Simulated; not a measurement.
# Pd3Ti, a composed functional: a self-consistent calculation at fixed positions

Program: an electronic-structure code (development build), plane waves with its own PAW datasets. The cell is a known structure type with other elements put in, at an estimated volume. It was generated, and needn't be a real material.

## Input

Lengths are in Å, energies in eV and positions fractional. Keys for the starting density, mixing and convergence are left out.

```yaml
crystal:
  lattice:
    - [0.0, 3.893204, 0.0]
    - [3.893204, 0.0, 0.0]
    - [1.946602, 1.946602, -4.002575]
  atoms:
    - { symbol: Pd, position: [0.75, 0.25, 0.5] }
    - { symbol: Pd, position: [0.25, 0.75, 0.5] }
    - { symbol: Ti, position: [0.0, 0.0, 0.0] }
    - { symbol: Pd, position: [0.5, 0.5, 0.0] }
kpoints:
  mp_grid: { grid: [5, 5, 5], shift: [0.0, 0.0, 0.5] }
magnetization:
  spin_polarized: false
scf:
  occupations: { method: fermi_dirac, width: 0.0843 }
  lower_state_search: "off"
hamiltonian:
  pseudopotentials: { kind: paw }
  xc: { exchange: { b88: 0.68, rpbe: 0.32 }, correlation: pbesol }
basis:
  ecutwfc: 420
```

## Result

- Free energy: -23499.0657 eV per cell, -5874.7664 eV per atom (its zero depends on the PAW datasets)
- Energy extrapolated to zero smearing: -23499.0336 eV per cell
- Valence electrons: 66
- k-points at the start of the run: 18
- Spin: not polarised

Electrons near each atom are the smooth valence density's integral over a sphere (radii in Å: Pd 1.40, Ti 1.40). The spheres may overlap, only waves up to 11 Å⁻¹ are summed, and the values aren't ionic charges.

| Atom | Electrons |
|---|---|
| Pd 1 | 17.44 |
| Pd 2 | 17.44 |
| Ti 3 | 10.86 |
| Pd 4 | 17.45 |

Long-wave Fourier components of the smooth valence density, as the integral over the cell of the density times exp(-iG·r), in electrons:

| h k l | d, Å | Re | Im |
|---|---|---|---|
| 0 0 1 | 4.003 | -5.25 | 0.00 |
| 0 1 0 | 3.501 | -4.89 | 0.00 |
| 0 1 1 | 3.501 | -4.89 | 0.00 |
| 1 0 0 | 3.501 | -4.89 | 0.00 |
| 1 0 1 | 3.501 | -4.89 | 0.00 |
| 1 1 1 | 2.753 | -4.05 | 0.00 |
| 1 -1 0 | 2.753 | -4.05 | 0.00 |
| 1 1 0 | 2.268 | 31.9 | 0.00 |
| 1 1 2 | 2.268 | 31.9 | 0.00 |
| 1 -1 1 | 2.268 | 31.9 | 0.00 |
| 1 -1 -1 | 2.268 | 31.9 | 0.00 |
| 0 1 2 | 2.201 | -3.12 | 0.00 |
| 0 1 -1 | 2.201 | -3.12 | 0.00 |
| 1 0 2 | 2.201 | -3.12 | 0.00 |

This state isn't known to be the ground state.
